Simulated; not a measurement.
# P2Rh3, revPBE: a self-consistent calculation at fixed positions

Program: an electronic-structure code (development build), plane waves with its own PAW datasets. The cell is a crystal's, with a point defect. It was generated, and needn't be a real material.

## Input

Lengths are in Å, energies in eV and positions fractional. Keys for the starting density, mixing and convergence are left out.

```yaml
crystal:
  lattice:
    - [-2.705599, 0.002934, 2.703171]
    - [2.699606, -0.006043, 2.697178]
    - [-0.008978, 5.402917, -0.003109]
  atoms:
    - { symbol: P, position: [0.011315, 0.969269, 0.996514] }
    - { symbol: P, position: [0.506966, 0.533853, 0.477934] }
    - { symbol: Rh, position: [0.044118, 0.500873, 0.270252] }
    - { symbol: Rh, position: [0.479241, 0.013696, 0.74783] }
    - { symbol: Rh, position: [0.027884, 0.467941, 0.758386] }
kpoints:
  mp_grid: { grid: [5, 5, 4], shift: [0.0, 0.5, 0.0] }
magnetization:
  spin_polarized: false
scf:
  occupations: { method: fermi_dirac }
  lower_state_search: "off"
hamiltonian:
  pseudopotentials: { kind: paw }
  xc: revpbe
basis:
  ecutwfc: 420
```

## Result

- Free energy: -20743.0554 eV per cell, -4148.6111 eV per atom (its zero depends on the PAW datasets)
- Energy extrapolated to zero smearing: -20743.0308 eV per cell
- Valence electrons: 61
- k-points at the start of the run: 51
- Spin: not polarised

Electrons near each atom are the smooth valence density's integral over a sphere (radii in Å: P 1.39, Rh 1.40). The spheres may overlap, only waves up to 11 Å⁻¹ are summed, and the values aren't ionic charges.

| Atom | Electrons |
|---|---|
| P 1 | 5.29 |
| P 2 | 5.40 |
| Rh 3 | 16.68 |
| Rh 4 | 16.68 |
| Rh 5 | 16.78 |

Long-wave Fourier components of the smooth valence density, as the integral over the cell of the density times exp(-iG·r), in electrons:

| h k l | d, Å | Re | Im |
|---|---|---|---|
| 0 0 1 | 5.403 | -1.25 | 14.2 |
| 1 0 0 | 3.825 | 12.0 | -7.42 |
| 0 1 0 | 3.816 | -12.4 | -2.46 |
| 1 0 1 | 3.124 | 3.45 | -10.2 |
| 0 1 -1 | 3.122 | 1.07 | -11.6 |
| 1 0 -1 | 3.119 | 2.70 | 10.4 |
| 0 1 1 | 3.112 | 7.59 | 11.3 |
| 1 -1 0 | 2.703 | -25.3 | 3.97 |
| 0 0 2 | 2.701 | -26.2 | 3.72 |
| 1 1 0 | 2.700 | -26.1 | 1.88 |
| 1 -1 1 | 2.420 | 1.74 | -8.79 |
| 1 1 -1 | 2.417 | -2.29 | 9.09 |
| 1 1 1 | 2.414 | 3.76 | -9.12 |
| 1 -1 -1 | 2.414 | -0.26 | 7.76 |

This state isn't known to be the ground state.
